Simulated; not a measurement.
# Rh6Ge6Sm3, PBE: a self-consistent calculation at fixed positions

Program: an electronic-structure code (development build), plane waves with its own PAW datasets. The cell is a slab in vacuum. It was generated, and needn't be a real material.

## Input

Lengths are in Å, energies in eV and positions fractional. Keys for the starting density, mixing and convergence are left out.

```yaml
crystal:
  lattice:
    - [4.037681, 0.0, 0.0]
    - [-0.02153, 4.020795, 0.0]
    - [0.0, 0.0, 24.33413]
  atoms:
    - { symbol: Rh, position: [0.254734, 0.654033, 0.190779] }
    - { symbol: Rh, position: [0.734724, 0.205374, 0.39125] }
    - { symbol: Rh, position: [0.259469, 0.699397, 0.596246] }
    - { symbol: Rh, position: [0.668054, 0.203472, 0.189178] }
    - { symbol: Rh, position: [0.276309, 0.703775, 0.382682] }
    - { symbol: Rh, position: [0.843748, 0.112506, 0.59837] }
    - { symbol: Ge, position: [0.665285, 0.787546, 0.134052] }
    - { symbol: Ge, position: [0.164684, 0.2154, 0.332798] }
    - { symbol: Ge, position: [0.733215, 0.682785, 0.53871] }
    - { symbol: Ge, position: [0.654365, 0.739128, 0.01952] }
    - { symbol: Ge, position: [0.172736, 0.217885, 0.228026] }
    - { symbol: Ge, position: [0.733879, 0.747883, 0.444701] }
    - { symbol: Sm, position: [0.221345, 0.198492, 0.076986] }
    - { symbol: Sm, position: [0.733556, 0.576427, 0.275519] }
    - { symbol: Sm, position: [0.212995, 0.169807, 0.504214] }
kpoints:
  mp_grid: { grid: [5, 5, 1], shift: [0.0, 0.5, 0.0] }
magnetization:
  spin_polarized: false
scf:
  occupations: { method: fermi_dirac }
  lower_state_search: "off"
hamiltonian:
  pseudopotentials: { kind: paw }
  xc: pbe
basis:
  ecutwfc: 420
```

## Result

- Free energy: -88908.0823 eV per cell, -5927.2055 eV per atom (its zero depends on the PAW datasets)
- Energy extrapolated to zero smearing: -88906.9051 eV per cell
- Valence electrons: 234
- k-points at the start of the run: 13
- Spin: not polarised

Electrons near each atom are the smooth valence density's integral over a sphere (radii in Å: Rh 1.40, Ge 1.40, Sm 1.40). The spheres may overlap, only waves up to 11 Å⁻¹ are summed, and the values aren't ionic charges.

| Atom | Electrons |
|---|---|
| Rh 1 | 17.15 |
| Rh 2 | 16.59 |
| Rh 3 | 16.34 |
| Rh 4 | 17.12 |
| Rh 5 | 16.49 |
| Rh 6 | 16.34 |
| Ge 7 | 13.68 |
| Ge 8 | 13.63 |
| Ge 9 | 13.59 |
| Ge 10 | 12.65 |
| Ge 11 | 14.65 |
| Ge 12 | 13.57 |
| Sm 13 | 13.72 |
| Sm 14 | 14.05 |
| Sm 15 | 13.83 |

Long-wave Fourier components of the smooth valence density, as its integral over the cell times exp(-iG·r), in electrons:

| h k l | d, Å | Re | Im |
|---|---|---|---|
| 0 0 1 | 24.334 | -53.6 | -95.8 |
| 0 0 2 | 12.167 | 15.7 | -36.0 |
| 0 0 3 | 8.111 | -16.7 | 14.2 |
| 0 0 4 | 6.083 | -17.8 | -7.83 |
| 0 0 5 | 4.867 | 53.8 | 11.4 |
| 0 0 6 | 4.056 | -12.1 | -32.1 |
| 1 0 0 | 4.038 | -3.76 | 7.23 |
| 0 1 0 | 4.021 | 2.84 | 8.61 |
| 1 0 1 | 3.983 | -19.3 | 5.51 |
| 1 0 -1 | 3.983 | -12.2 | -9.51 |
| 0 1 1 | 3.967 | -14.2 | 5.90 |
| 0 1 -1 | 3.967 | 10.2 | -10.1 |
| 1 0 2 | 3.832 | -4.09 | 18.8 |
| 1 0 -2 | 3.832 | -3.87 | 11.4 |

This state isn't known to be the ground state.
